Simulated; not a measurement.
# Fe2Na, PBE: a self-consistent calculation at fixed positions

Program: an electronic-structure code (development build), plane waves with its own PAW datasets. The cell is a known structure type with other elements put in, at an estimated volume. It was generated, and needn't be a real material.

## Input

Lengths are in Å, energies in eV and positions fractional. Keys for the starting density, mixing and convergence are left out.

```yaml
crystal:
  lattice:
    - [2.155839, 3.734022, 0.0]
    - [-2.155839, 3.734022, 0.0]
    - [0.0, 0.0, 2.769625]
  atoms:
    - { symbol: Fe, position: [0.3333, 0.3334, 0.5] }
    - { symbol: Fe, position: [0.6666, 0.6667, 0.5] }
    - { symbol: Na, position: [0.0, 0.0, 0.0] }
kpoints:
  mp_grid: { grid: [5, 5, 6], shift: [0.0, 0.0, 0.0] }
magnetization:
  spin_polarized: false
scf:
  occupations: { method: fermi_dirac }
  lower_state_search: "off"
hamiltonian:
  pseudopotentials: { kind: paw }
  xc: pbe
basis:
  ecutwfc: 420
```

## Result

- Free energy: -10443.6758 eV per cell, -3481.2253 eV per atom (its zero depends on the PAW datasets)
- Energy extrapolated to zero smearing: -10443.5397 eV per cell
- Valence electrons: 41
- k-points at the start of the run: 36
- Spin: not polarised

Electrons near each atom are the smooth valence density's integral over a sphere (radii in Å: Fe 1.40, Na 1.40). The spheres may overlap, only waves up to 11 Å⁻¹ are summed, and the values aren't ionic charges.

| Atom | Electrons |
|---|---|
| Fe 1 | 15.47 |
| Fe 2 | 15.47 |
| Na 3 | 8.65 |

Long-wave Fourier components of the smooth valence density, as its integral over the cell times exp(-iG·r), in electrons:

| h k l | d, Å | Re | Im |
|---|---|---|---|
| 0 1 0 | 3.734 | -5.49 | 0.00 |
| 1 0 0 | 3.734 | -5.49 | 0.00 |
| 1 1 0 | 3.734 | -5.48 | 0.00 |
| 0 0 1 | 2.770 | -15.3 | 0.00 |
| 0 1 1 | 2.224 | 15.0 | 0.00 |
| 0 1 -1 | 2.224 | 15.0 | 0.00 |
| 1 0 1 | 2.224 | 15.0 | 0.00 |
| 1 0 -1 | 2.224 | 15.0 | 0.00 |
| 1 1 1 | 2.224 | 15.0 | 0.00 |
| 1 1 -1 | 2.224 | 15.0 | 0.00 |
| 1 -1 0 | 2.156 | 23.5 | 0.01 |
| 1 2 0 | 2.156 | 23.5 | -0.01 |
| 2 1 0 | 2.156 | 23.5 | 0.01 |
| 0 2 0 | 1.867 | -2.65 | 0.00 |

This state isn't known to be the ground state.
